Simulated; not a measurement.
# Li3Ta, HSE06: a self-consistent calculation at fixed positions

Program: an electronic-structure code (development build), plane waves with its own PAW datasets. The cell is a known structure type with other elements put in, then strained and with its atoms displaced. It was generated, and needn't be a real material.

## Input

Lengths are in Å, energies in eV and positions fractional. Keys for the starting density, mixing and convergence are left out.

```yaml
crystal:
  lattice:
    - [3.718423, -0.018558, 0.041839]
    - [-0.018558, 3.77912, 0.000916]
    - [0.041839, 0.000916, 3.710039]
  atoms:
    - { symbol: Li, position: [0.9399, 0.534823, 0.478946] }
    - { symbol: Li, position: [0.548719, 0.988643, 0.508781] }
    - { symbol: Li, position: [0.561072, 0.516432, 0.014661] }
    - { symbol: Ta, position: [0.010698, 0.013877, 0.967078] }
kpoints:
  mp_grid: { grid: [3, 3, 3], shift: [0, 0, 0] }
magnetization:
  spin_polarized: false
scf:
  occupations: { method: fermi_dirac, width: 0.0348 }
hamiltonian:
  pseudopotentials: { kind: paw }
  xc: hse06
basis:
  ecutwfc: 420
```

## Result

The hybrid ran on the mesh above. Its free energy and density were then corrected to a 5×5×5 mesh, by adding the change that a PBE run showed between the two meshes.

- Free energy: -10542.2512 eV per cell, -2635.5628 eV per atom (its zero depends on the PAW datasets)
- Valence electrons: 22
- k-points at the start of the run: 14
- Spin: not polarised

Electrons near each atom are the smooth valence density's integral over a sphere (radii in Å: Li 1.40, Ta 1.40). The spheres may overlap, only waves up to 11 Å⁻¹ are summed, and the values aren't ionic charges.

| Atom | Electrons |
|---|---|
| Li 1 | 3.31 |
| Li 2 | 3.38 |
| Li 3 | 3.32 |
| Ta 4 | 11.00 |

Long-wave Fourier components of the smooth valence density, as its integral over the cell times exp(-iG·r), in electrons:

| h k l | d, Å | Re | Im |
|---|---|---|---|
| 0 1 0 | 3.779 | 6.08 | 0.17 |
| 1 0 0 | 3.718 | 6.04 | 1.77 |
| 0 0 1 | 3.709 | 5.78 | 1.27 |
| 1 -1 0 | 2.663 | 4.04 | -0.68 |
| 1 0 1 | 2.656 | 3.87 | 0.09 |
| 0 1 1 | 2.648 | 3.61 | 0.80 |
| 0 1 -1 | 2.646 | 3.36 | -2.33 |
| 1 1 0 | 2.637 | 3.43 | -1.46 |
| 1 0 -1 | 2.597 | 3.47 | -1.75 |
| 1 -1 1 | 2.180 | 7.80 | 0.69 |
| 1 1 1 | 2.166 | 8.10 | -0.67 |
| 1 -1 -1 | 2.148 | 8.06 | -0.85 |
| 1 1 -1 | 2.133 | 7.92 | -2.28 |
| 0 2 0 | 1.889 | 7.40 | -1.25 |

This state isn't known to be the ground state.
